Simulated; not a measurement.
# ScMn4Al8, LDA: a self-consistent calculation at fixed positions

Program: an electronic-structure code (development build), plane waves with its own PAW datasets. The cell is a slab in vacuum. It was generated, and needn't be a real material.

## Input

Lengths are in Å, energies in eV and positions fractional. Keys for the starting density, mixing and convergence are left out.

```yaml
crystal:
  lattice:
    - [6.609507, 0.0, 0.0]
    - [-1.832995, 4.708927, 0.0]
    - [0.0, 0.0, 21.80645683]
  atoms:
    - { symbol: Sc, position: [0.99857, 0.430971, 0.60636632] }
    - { symbol: Mn, position: [0.494461, 0.955096, 0.60624432] }
    - { symbol: Mn, position: [0.998364, 0.705595, 0.47126247] }
    - { symbol: Mn, position: [0.510551, 0.473477, 0.61020719] }
    - { symbol: Mn, position: [0.006986, 0.192311, 0.46758828] }
    - { symbol: Al, position: [0.778075, 0.820704, 0.54473771] }
    - { symbol: Al, position: [0.777549, 0.310925, 0.39174024] }
    - { symbol: Al, position: [0.215336, 0.541781, 0.38979281] }
    - { symbol: Al, position: [0.215973, 0.064084, 0.54637913] }
    - { symbol: Al, position: [0.330949, 0.095598, 0.41839033] }
    - { symbol: Al, position: [0.333288, 0.627533, 0.51353005] }
    - { symbol: Al, position: [0.637258, 0.244342, 0.51689957] }
    - { symbol: Al, position: [0.673894, 0.773962, 0.424754] }
kpoints:
  mp_grid: { grid: [3, 4, 1], shift: [0.5, 0.0, 0.0] }
magnetization:
  spin_polarized: false
scf:
  occupations: { method: cold, width: 0.1897 }
  lower_state_search: "off"
hamiltonian:
  pseudopotentials: { kind: paw }
  xc: lda
efield:
  axis: 3
  dipole_correction: true
basis:
  ecutwfc: 420
```

## Result

- Free energy: -21550.8476 eV per cell, -1657.7575 eV per atom (its zero depends on the PAW datasets)
- Energy extrapolated to zero smearing: -21550.8435 eV per cell
- Valence electrons: 95
- k-points at the start of the run: 7
- Spin: not polarised

Electrons near each atom are the smooth valence density's integral over a sphere (radii in Å: Sc 1.40, Mn 1.40, Al 1.40). The spheres may overlap, only waves up to 11 Å⁻¹ are summed, and the values aren't ionic charges.

| Atom | Electrons |
|---|---|
| Sc 1 | 9.34 |
| Mn 2 | 14.55 |
| Mn 3 | 14.93 |
| Mn 4 | 14.44 |
| Mn 5 | 14.93 |
| Al 6 | 2.48 |
| Al 7 | 2.12 |
| Al 8 | 2.12 |
| Al 9 | 2.46 |
| Al 10 | 2.07 |
| Al 11 | 2.31 |
| Al 12 | 2.30 |
| Al 13 | 2.12 |

Long-wave Fourier components of the smooth valence density, as its integral over the cell times exp(-iG·r), in electrons:

| h k l | d, Å | Re | Im |
|---|---|---|---|
| 0 0 1 | 21.806 | -81.9 | 15.5 |
| 0 0 2 | 10.903 | 49.2 | -21.9 |
| 0 0 3 | 7.269 | -12.7 | 14.8 |
| 1 0 0 | 6.159 | 6.57 | -0.11 |
| 1 0 1 | 5.927 | -10.7 | -16.0 |
| 1 0 -1 | 5.927 | -9.71 | 16.3 |
| 0 0 4 | 5.452 | -12.7 | 3.46 |
| 1 0 2 | 5.363 | 19.7 | 26.2 |
| 1 0 -2 | 5.363 | 18.3 | -26.9 |
| 0 1 0 | 4.709 | -6.23 | -1.67 |
| 1 0 3 | 4.699 | -28.5 | -27.7 |
| 1 0 -3 | 4.699 | -27.2 | 28.8 |
| 1 -1 0 | 4.640 | -5.84 | 3.06 |
| 0 1 1 | 4.603 | 4.83 | -3.25 |

This state isn't known to be the ground state.
